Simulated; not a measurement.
# Cu4Cl4O2, PBE +U: a self-consistent calculation at fixed positions

Program: an electronic-structure code (development build), plane waves with its own PAW datasets. The cell matches entry 9004694 of the Crystallography Open Database, at 0.969 times its volume per atom.

## Input

Lengths are in Å, energies in eV and positions fractional. Keys for the starting density, mixing and convergence are left out.

```yaml
crystal:
  lattice:
    - [0.0, 4.74811367, 4.79912291]
    - [3.69537411, 0.0, 4.79912291]
    - [3.69537411, 4.74811367, 0.0]
  atoms:
    - { symbol: Cu, position: [0.5, 0.5, 0.5], spin: 1.0 }
    - { symbol: Cu, position: [0.5, 0.5, 0.0], spin: 1.0 }
    - { symbol: Cu, position: [0.0, 0.5, 0.5], spin: -1.0 }
    - { symbol: Cu, position: [0.5, 0.0, 0.5], spin: -1.0 }
    - { symbol: Cl, position: [0.32431, 0.32431, 0.92569] }
    - { symbol: Cl, position: [0.92569, 0.92569, 0.32431] }
    - { symbol: Cl, position: [0.67569, 0.67569, 0.07431] }
    - { symbol: Cl, position: [0.07431, 0.07431, 0.67569] }
    - { symbol: O, position: [0.625, 0.625, 0.625] }
    - { symbol: O, position: [0.375, 0.375, 0.375] }
kpoints:
  mp_grid: { grid: [4, 4, 4], shift: [0.5, 0.0, 0.5] }
magnetization:
  spin_polarized: true
scf:
  occupations: { method: fermi_dirac, width: 0.082 }
hamiltonian:
  pseudopotentials: { kind: paw }
  xc: pbe
  hubbard:
    projectors: atomic
    sites: [{ species: Cu, l: d, u: 6.32, j: 0.61 }]
basis:
  ecutwfc: 420
```

## Result

- Free energy: -31950.2130 eV per cell, -3195.0213 eV per atom (its zero depends on the PAW datasets)
- Energy extrapolated to zero smearing: -31950.2068 eV per cell
- Valence electrons: 116
- k-points at the start of the run: 20
- Spin: collinear
- Total spin moment of the cell: about 0.0 μB

Electrons near each atom are the smooth valence density's integral over a sphere (radii in Å: Cu 1.40, Cl 1.28, O 0.95). The spheres may overlap, only waves up to 11 Å⁻¹ are summed, and the values aren't ionic charges. The spin moments are the program's own, from other spheres that don't overlap.

| Atom | Electrons | Spin moment, μB |
|---|---|---|
| Cu 1 | 18.94 | 0.45 |
| Cu 2 | 18.94 | 0.45 |
| Cu 3 | 18.94 | -0.45 |
| Cu 4 | 18.94 | -0.45 |
| Cl 5 | 6.24 | 0.15 |
| Cl 6 | 6.24 | -0.15 |
| Cl 7 | 6.24 | 0.15 |
| Cl 8 | 6.24 | -0.15 |
| O 9 | 5.68 | 0.00 |
| O 10 | 5.68 | 0.00 |

Long-wave Fourier components of the smooth valence density, as the integral over the cell of the density times exp(-iG·r), in electrons:

| h k l | d, Å | Re | Im |
|---|---|---|---|
| 0 0 1 | 4.984 | -36.6 | 0.00 |
| 0 1 0 | 4.984 | -36.6 | 0.00 |
| 1 0 0 | 4.984 | -36.6 | 0.00 |
| 1 1 1 | 4.984 | 36.6 | 0.00 |
| 0 1 -1 | 3.375 | -3.62 | 0.00 |
| 2 1 1 | 3.375 | 3.62 | 0.00 |
| 1 0 -1 | 2.928 | -2.15 | 0.00 |
| 1 2 1 | 2.928 | 2.15 | 0.00 |
| 1 1 2 | 2.916 | -22.0 | 0.00 |
| 1 -1 0 | 2.916 | 22.0 | 0.00 |
| 1 1 -1 | 2.805 | 14.9 | 0.00 |
| 1 2 0 | 2.805 | -14.9 | 0.00 |
| 2 1 0 | 2.805 | -14.9 | 0.00 |
| 2 2 1 | 2.805 | -14.9 | 0.00 |

This state isn't known to be the ground state.
